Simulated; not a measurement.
# Hg2Ti2O6, r2SCAN: a self-consistent calculation at fixed positions

Program: an electronic-structure code (development build), plane waves with its own PAW datasets. The cell is a known structure type with other elements put in, at an estimated volume. It was generated, and needn't be a real material.

## Input

Lengths are in Å, energies in eV and positions fractional. Keys for the starting density, mixing and convergence are left out.

```yaml
crystal:
  lattice:
    - [3.85196056, 4.05515232, 0.0]
    - [3.85196056, -4.05515232, 0.0]
    - [0.0, 0.0, 3.73158685]
  atoms:
    - { symbol: Hg, position: [0.0, 0.0, 0.0] }
    - { symbol: Hg, position: [0.5, 0.5, 0.0] }
    - { symbol: Ti, position: [0.0, 0.5, 0.5] }
    - { symbol: Ti, position: [0.5, 0.0, 0.5] }
    - { symbol: O, position: [0.0, 0.5, 0.0] }
    - { symbol: O, position: [0.5, 0.0, 0.0] }
    - { symbol: O, position: [0.25, 0.25, 0.5] }
    - { symbol: O, position: [0.75, 0.75, 0.5] }
    - { symbol: O, position: [0.25, 0.75, 0.5] }
    - { symbol: O, position: [0.75, 0.25, 0.5] }
kpoints:
  mp_grid: { grid: [3, 3, 5], shift: [0.0, 0.0, 0.0] }
magnetization:
  spin_polarized: true
scf:
  occupations: { method: fermi_dirac }
hamiltonian:
  pseudopotentials: { kind: paw }
  xc: r2scan
basis:
  ecutwfc: 500
```

## Result

- Free energy: -36079.5083 eV per cell, -3607.9508 eV per atom (its zero depends on the PAW datasets)
- Energy extrapolated to zero smearing: -36079.4949 eV per cell
- Valence electrons: 100
- k-points at the start of the run: 12
- Spin: collinear, with every site's spin moment under 0.01 μB

Electrons near each atom are the smooth valence density's integral over a sphere (radii in Å: Hg 1.40, Ti 1.40, O 0.95). The spheres may overlap, only waves up to 11 Å⁻¹ are summed, and the values aren't ionic charges.

| Atom | Electrons |
|---|---|
| Hg 1 | 18.20 |
| Hg 2 | 18.20 |
| Ti 3 | 12.16 |
| Ti 4 | 12.16 |
| O 5 | 5.79 |
| O 6 | 5.79 |
| O 7 | 5.66 |
| O 8 | 5.66 |
| O 9 | 5.73 |
| O 10 | 5.73 |

Long-wave Fourier components of the smooth valence density, as its integral over the cell times exp(-iG·r), in electrons:

| h k l | d, Å | Re | Im |
|---|---|---|---|
| 1 -1 0 | 4.055 | 2.44 | 0.00 |
| 1 1 0 | 3.852 | 2.40 | 0.00 |
| 0 0 1 | 3.732 | 2.36 | 0.00 |
| 0 2 0 | 2.793 | 28.3 | 0.00 |
| 2 0 0 | 2.793 | 28.3 | 0.00 |
| 1 -1 1 | 2.746 | 27.9 | 0.00 |
| 1 -1 -1 | 2.746 | 27.9 | 0.00 |
| 1 1 1 | 2.680 | 27.2 | 0.00 |
| 1 1 -1 | 2.680 | 27.2 | 0.00 |
| 0 2 1 | 2.236 | 28.6 | 0.00 |
| 0 2 -1 | 2.236 | 28.6 | 0.00 |
| 2 0 1 | 2.236 | 28.6 | 0.00 |
| 2 0 -1 | 2.236 | 28.6 | 0.00 |
| 2 -2 0 | 2.028 | 44.5 | 0.00 |

This state isn't known to be the ground state.
